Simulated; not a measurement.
# Mn2W2O8, PBE +U: a self-consistent calculation at fixed positions

Program: an electronic-structure code (development build), plane waves with its own PAW datasets. The cell matches entry 9013907 of the Crystallography Open Database, at 1.041 times its volume per atom.

## Input

Lengths are in Å, energies in eV and positions fractional. Keys for the starting density, mixing and convergence are left out.

```yaml
crystal:
  lattice:
    - [4.89461331, 0.0, 0.0]
    - [0.0, 5.83735839, 0.0]
    - [-0.10068919, 0.0, 5.05980398]
  atoms:
    - { symbol: Mn, position: [0.5, 0.6856, 0.25], spin: 4.5 }
    - { symbol: Mn, position: [0.5, 0.3144, 0.75], spin: -4.5 }
    - { symbol: W, position: [0.0, 0.18, 0.25], spin: 1.0 }
    - { symbol: W, position: [0.0, 0.82, 0.75], spin: -1.0 }
    - { symbol: O, position: [0.211, 0.102, 0.943] }
    - { symbol: O, position: [0.789, 0.102, 0.557] }
    - { symbol: O, position: [0.789, 0.898, 0.057] }
    - { symbol: O, position: [0.211, 0.898, 0.443] }
    - { symbol: O, position: [0.25, 0.374, 0.393] }
    - { symbol: O, position: [0.75, 0.374, 0.107] }
    - { symbol: O, position: [0.75, 0.626, 0.607] }
    - { symbol: O, position: [0.25, 0.626, 0.893] }
kpoints:
  mp_grid: { grid: [4, 3, 4], shift: [0.5, 0.0, 0.0] }
magnetization:
  spin_polarized: true
scf:
  occupations: { method: fermi_dirac }
hamiltonian:
  pseudopotentials: { kind: paw }
  xc: pbe
  hubbard:
    projectors: all-electron-ortho-atomic
    sites:
      - { species: Mn, l: d, u_eff: 5.81 }
      - { species: W, l: d, u_eff: 0.97 }
basis:
  ecutwfc: 420
```

## Result

- Free energy: -33106.5772 eV per cell, -2758.8814 eV per atom (its zero depends on the PAW datasets)
- Energy extrapolated to zero smearing: -33106.5772 eV per cell
- Valence electrons: 106
- k-points at the start of the run: 16
- Spin: collinear
- Total spin moment of the cell: about 0.0 μB

Electrons near each atom are the smooth valence density's integral over a sphere (radii in Å: Mn 1.40, W 1.40, O 0.95). The spheres may overlap, only waves up to 11 Å⁻¹ are summed, and the values aren't ionic charges. The spin moments are the program's own, from other spheres that don't overlap.

| Atom | Electrons | Spin moment, μB |
|---|---|---|
| Mn 1 | 13.95 | 4.23 |
| Mn 2 | 13.95 | -4.23 |
| W 3 | 13.40 | -0.01 |
| W 4 | 13.40 | 0.01 |
| O 5 | 5.77 | 0.00 |
| O 6 | 5.77 | 0.00 |
| O 7 | 5.77 | 0.00 |
| O 8 | 5.77 | 0.00 |
| O 9 | 5.77 | 0.00 |
| O 10 | 5.77 | 0.00 |
| O 11 | 5.77 | 0.00 |
| O 12 | 5.77 | 0.00 |

Long-wave Fourier components of the smooth valence density, as its integral over the cell times exp(-iG·r), in electrons:

| h k l | d, Å | Re | Im |
|---|---|---|---|
| 0 1 0 | 5.837 | 1.44 | 0.00 |
| 1 0 0 | 4.894 | 0.83 | 0.00 |
| 0 1 1 | 3.823 | 0.49 | 0.00 |
| 0 1 -1 | 3.823 | -0.49 | 0.00 |
| 1 1 0 | 3.750 | 20.3 | 0.00 |
| 1 -1 0 | 3.750 | 20.3 | 0.00 |
| 1 1 -1 | 3.035 | 31.3 | 0.00 |
| 1 -1 -1 | 3.035 | -31.3 | 0.00 |
| 1 1 1 | 2.991 | -30.5 | 0.00 |
| 1 -1 1 | 2.991 | 30.5 | 0.00 |
| 0 2 0 | 2.919 | -18.1 | 0.00 |
| 0 0 2 | 2.530 | -14.6 | 0.00 |
| 0 2 1 | 2.528 | -7.17 | 0.00 |
| 0 2 -1 | 2.528 | 7.17 | 0.00 |

This state isn't known to be the ground state.
